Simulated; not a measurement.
# Co2O2, PBE +U: a self-consistent calculation at fixed positions

Program: an electronic-structure code (development build), plane waves with its own PAW datasets. The cell is a known structure type with other elements put in, at an estimated volume. It was generated, and needn't be a real material.

## Input

Lengths are in Å, energies in eV and positions fractional. Keys for the starting density, mixing and convergence are left out.

```yaml
crystal:
  lattice:
    - [4.28142989, 2.14071495, 2.14071495]
    - [2.14071495, 4.28142989, 2.14071495]
    - [2.14071495, 2.14071495, 4.28142989]
  atoms:
    - { symbol: Co, position: [0.0, 0.0, 0.0], spin: 3.0 }
    - { symbol: Co, position: [0.5, 0.5, 0.5], spin: -3.0 }
    - { symbol: O, position: [0.25, 0.25, 0.25] }
    - { symbol: O, position: [0.75, 0.75, 0.75] }
kpoints:
  mp_grid: { grid: [7, 7, 7], shift: [0.0, 0.0, 0.0] }
magnetization:
  spin_polarized: true
scf:
  occupations: { method: fermi_dirac }
hamiltonian:
  pseudopotentials: { kind: paw }
  xc: pbe
  hubbard:
    projectors: all-electron-ortho-atomic
    sites: [{ species: Co, l: d, u_eff: 5.85 }]
basis:
  ecutwfc: 420
```

## Result

- Free energy: -11382.2384 eV per cell, -2845.5596 eV per atom (its zero depends on the PAW datasets)
- Energy extrapolated to zero smearing: -11382.2384 eV per cell
- Valence electrons: 46
- k-points at the start of the run: 44
- Spin: collinear
- Total spin moment of the cell: about 0.0 μB

Electrons near each atom are the smooth valence density's integral over a sphere (radii in Å: Co 1.39, O 0.95). The spheres may overlap, only waves up to 11 Å⁻¹ are summed, and the values aren't ionic charges. The spin moments are the program's own, from other spheres that don't overlap.

| Atom | Electrons | Spin moment, μB |
|---|---|---|
| Co 1 | 16.45 | 2.61 |
| Co 2 | 16.45 | -2.61 |
| O 3 | 5.77 | 0.00 |
| O 4 | 5.77 | 0.00 |

Long-wave Fourier components of the smooth valence density, as its integral over the cell times exp(-iG·r), in electrons:

| h k l | d, Å | Re | Im |
|---|---|---|---|
| 2 2 2 | 2.472 | 14.7 | 0.00 |
| 0 1 1 | 2.472 | 14.6 | 0.00 |
| 1 0 1 | 2.472 | 14.6 | 0.00 |
| 1 1 0 | 2.472 | 14.6 | 0.00 |
| 1 1 2 | 2.141 | 26.8 | 0.00 |
| 1 2 1 | 2.141 | 26.8 | 0.00 |
| 2 1 1 | 2.141 | 26.8 | 0.00 |
| 2 3 3 | 1.514 | 18.3 | 0.00 |
| 3 2 3 | 1.514 | 18.3 | 0.00 |
| 3 3 2 | 1.514 | 18.3 | 0.00 |
| 0 1 -1 | 1.514 | 17.9 | 0.00 |
| 1 0 -1 | 1.514 | 17.9 | 0.00 |
| 1 -1 0 | 1.514 | 17.9 | 0.00 |
| 3 3 4 | 1.291 | 9.20 | 0.00 |

This state isn't known to be the ground state.
